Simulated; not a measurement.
# Y2H4, a composed functional: a self-consistent calculation at fixed positions

Program: an electronic-structure code (development build), plane waves with its own PAW datasets. The cell is a slab in vacuum. It was generated, and needn't be a real material.

## Input

Lengths are in Å, energies in eV and positions fractional. Keys for the starting density, mixing and convergence are left out.

```yaml
crystal:
  lattice:
    - [3.739815, 0.0, 0.0]
    - [1.786214, 3.210906, 0.0]
    - [0.0, 0.0, 21.63281411]
  atoms:
    - { symbol: "Y", position: [0.16387, 0.173046, 0.43427856] }
    - { symbol: "Y", position: [0.493561, 0.531237, 0.57463183] }
    - { symbol: H, position: [0.535088, 0.486757, 0.46638784] }
    - { symbol: H, position: [0.90071, 0.773538, 0.6070784] }
    - { symbol: H, position: [0.850777, 0.822237, 0.3929216] }
    - { symbol: H, position: [0.170617, 0.17569, 0.5407339] }
kpoints:
  mp_grid: { grid: [6, 6, 1], shift: [0.5, 0.5, 0.0] }
magnetization:
  spin_polarized: false
scf:
  occupations: { method: fermi_dirac }
  lower_state_search: "off"
hamiltonian:
  pseudopotentials: { kind: paw }
  xc: { exchange: rpw86, correlation: pbe }
efield:
  axis: 3
  dipole_correction: true
basis:
  ecutwfc: 420
```

## Result

- Free energy: -7841.5536 eV per cell, -1306.9256 eV per atom (its zero depends on the PAW datasets)
- Energy extrapolated to zero smearing: -7841.5135 eV per cell
- Valence electrons: 26
- k-points at the start of the run: 18
- Spin: not polarised

Electrons near each atom are the smooth valence density's integral over a sphere (radii in Å: Y 1.40, H 0.66). The spheres may overlap, only waves up to 11 Å⁻¹ are summed, and the values aren't ionic charges.

| Atom | Electrons |
|---|---|
| Y 1 | 8.81 |
| Y 2 | 8.84 |
| H 3 | 0.70 |
| H 4 | 0.69 |
| H 5 | 0.67 |
| H 6 | 0.70 |

Long-wave Fourier components of the smooth valence density, as the integral over the cell of the density times exp(-iG·r), in electrons:

| h k l | d, Å | Re | Im |
|---|---|---|---|
| 0 0 1 | 21.633 | -23.0 | 0.59 |
| 0 0 2 | 10.816 | 15.2 | -0.81 |
| 0 0 3 | 7.211 | -5.33 | 0.50 |
| 0 0 4 | 5.408 | -3.61 | 0.23 |
| 0 0 5 | 4.327 | 9.54 | -1.11 |
| 0 0 6 | 3.606 | -11.8 | 1.83 |
| 1 0 0 | 3.268 | -1.89 | -4.37 |
| 1 0 1 | 3.232 | 0.31 | 0.90 |
| 1 0 -1 | 3.232 | 3.25 | 7.41 |
| 0 1 0 | 3.211 | -2.78 | -2.95 |
| 1 1 0 | 3.195 | 2.12 | -4.79 |
| 0 1 1 | 3.176 | 0.20 | -0.36 |
| 0 1 -1 | 3.176 | 4.79 | 6.29 |
| 1 1 1 | 3.161 | -3.26 | 7.83 |

This state isn't known to be the ground state.
